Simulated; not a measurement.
# Bi2Ag2Eu2, PBE: a self-consistent calculation at fixed positions

Program: an electronic-structure code (development build), plane waves with its own PAW datasets. The cell matches entry 7209318 of the Crystallography Open Database, at 0.992 times its volume per atom.

## Input

Lengths are in Å, energies in eV and positions fractional. Keys for the starting density, mixing and convergence are left out.

```yaml
crystal:
  lattice:
    - [4.864112, 0.0, 0.0]
    - [-2.432056, 4.212449, 0.0]
    - [0.0, 0.0, 8.117492]
  atoms:
    - { symbol: Bi, position: [0.3333, 0.6667, 0.25] }
    - { symbol: Bi, position: [0.6666, 0.3333, 0.75] }
    - { symbol: Ag, position: [0.3333, 0.6667, 0.75] }
    - { symbol: Ag, position: [0.6666, 0.3333, 0.25] }
    - { symbol: Eu, position: [0.0, 0.0, 0.0] }
    - { symbol: Eu, position: [0.0, 0.0, 0.5] }
kpoints:
  mp_grid: { grid: [4, 4, 3], shift: [0.0, 0.0, 0.5] }
magnetization:
  spin_polarized: false
scf:
  occupations: { method: fermi_dirac }
  lower_state_search: "off"
hamiltonian:
  pseudopotentials: { kind: paw }
  xc: pbe
basis:
  ecutwfc: 420
```

## Result

- Free energy: -57496.9663 eV per cell, -9582.8277 eV per atom (its zero depends on the PAW datasets)
- Energy extrapolated to zero smearing: -57496.0472 eV per cell
- Valence electrons: 102
- k-points at the start of the run: 14
- Spin: not polarised

Electrons near each atom are the smooth valence density's integral over a sphere (radii in Å: Bi 1.40, Ag 1.40, Eu 1.40). The spheres may overlap, only waves up to 11 Å⁻¹ are summed, and the values aren't ionic charges.

| Atom | Electrons |
|---|---|
| Bi 1 | 12.99 |
| Bi 2 | 12.99 |
| Ag 3 | 18.11 |
| Ag 4 | 18.11 |
| Eu 5 | 14.69 |
| Eu 6 | 14.69 |

Long-wave Fourier components of the smooth valence density, as its integral over the cell times exp(-iG·r), in electrons:

| h k l | d, Å | Re | Im |
|---|---|---|---|
| 0 1 0 | 4.212 | -1.39 | 0.00 |
| 1 0 0 | 4.212 | -1.41 | -0.01 |
| 1 -1 0 | 4.212 | -1.41 | -0.01 |
| 0 0 2 | 4.059 | -26.7 | 0.00 |
| 0 1 1 | 3.739 | -8.17 | 0.00 |
| 0 1 -1 | 3.739 | 8.17 | 0.00 |
| 1 0 1 | 3.739 | 8.17 | 0.00 |
| 1 0 -1 | 3.739 | -8.17 | 0.00 |
| 1 -1 1 | 3.739 | -8.17 | 0.00 |
| 1 -1 -1 | 3.739 | 8.17 | 0.00 |
| 0 1 2 | 2.923 | 38.8 | 0.00 |
| 0 1 -2 | 2.923 | 38.8 | 0.00 |
| 1 0 2 | 2.923 | 38.8 | 0.01 |
| 1 0 -2 | 2.923 | 38.8 | 0.01 |

This state isn't known to be the ground state.
